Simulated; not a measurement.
# Zr2Bi2Cu2, PBEsol with spin-orbit coupling: a self-consistent calculation at fixed positions

Program: an electronic-structure code (development build), plane waves with its own PAW datasets. The cell is a known structure type with other elements put in, at an estimated volume. It was generated, and needn't be a real material.

## Input

Lengths are in Å, energies in eV and positions fractional. Keys for the starting density, mixing and convergence are left out.

```yaml
crystal:
  lattice:
    - [4.310353, 0.0, 0.0]
    - [-2.155177, 3.732876, 0.0]
    - [0.0, 0.0, 7.888595]
  atoms:
    - { symbol: Zr, position: [0.0, 0.0, 0.0] }
    - { symbol: Zr, position: [0.0, 0.0, 0.5] }
    - { symbol: Bi, position: [0.3333, 0.6667, 0.75] }
    - { symbol: Bi, position: [0.6666, 0.3333, 0.25] }
    - { symbol: Cu, position: [0.3333, 0.6667, 0.25] }
    - { symbol: Cu, position: [0.6666, 0.3333, 0.75] }
kpoints:
  mp_grid: { grid: [5, 5, 3], shift: [0.0, 0.0, 0.0] }
magnetization:
  noncollinear: true
  spin_orbit: true
scf:
  occupations: { method: fermi_dirac }
hamiltonian:
  pseudopotentials: { kind: paw_fr }
  xc: pbesol
basis:
  ecutwfc: 420
```

## Result

- Free energy: -46002.9688 eV per cell, -7667.1615 eV per atom (its zero depends on the PAW datasets)
- Energy extrapolated to zero smearing: -46002.9330 eV per cell
- Valence electrons: 92
- k-points at the start of the run: 18
- Spin: spinor wavefunctions, with every site's spin moment under 0.01 μB

Electrons near each atom are the smooth valence density's integral over a sphere (radii in Å: Zr 1.40, Bi 1.40, Cu 1.40). The spheres may overlap, only waves up to 11 Å⁻¹ are summed, and the values aren't ionic charges.

| Atom | Electrons |
|---|---|
| Zr 1 | 9.92 |
| Zr 2 | 9.92 |
| Bi 3 | 13.20 |
| Bi 4 | 13.20 |
| Cu 5 | 18.82 |
| Cu 6 | 18.82 |

Long-wave Fourier components of the smooth valence density, as its integral over the cell times exp(-iG·r), in electrons:

| h k l | d, Å | Re | Im |
|---|---|---|---|
| 0 0 2 | 3.944 | -37.1 | 0.00 |
| 0 1 0 | 3.733 | -11.0 | 0.00 |
| 1 0 0 | 3.733 | -11.0 | -0.01 |
| 1 -1 0 | 3.733 | -11.0 | -0.01 |
| 0 1 1 | 3.374 | 11.1 | 0.00 |
| 0 1 -1 | 3.374 | -11.1 | 0.00 |
| 1 0 1 | 3.374 | -11.1 | 0.00 |
| 1 0 -1 | 3.374 | 11.1 | 0.00 |
| 1 -1 1 | 3.374 | 11.1 | 0.00 |
| 1 -1 -1 | 3.374 | -11.1 | 0.00 |
| 0 1 2 | 2.711 | 31.1 | 0.00 |
| 0 1 -2 | 2.711 | 31.1 | 0.00 |
| 1 0 2 | 2.711 | 31.1 | 0.01 |
| 1 0 -2 | 2.711 | 31.1 | 0.01 |

This state isn't known to be the ground state.
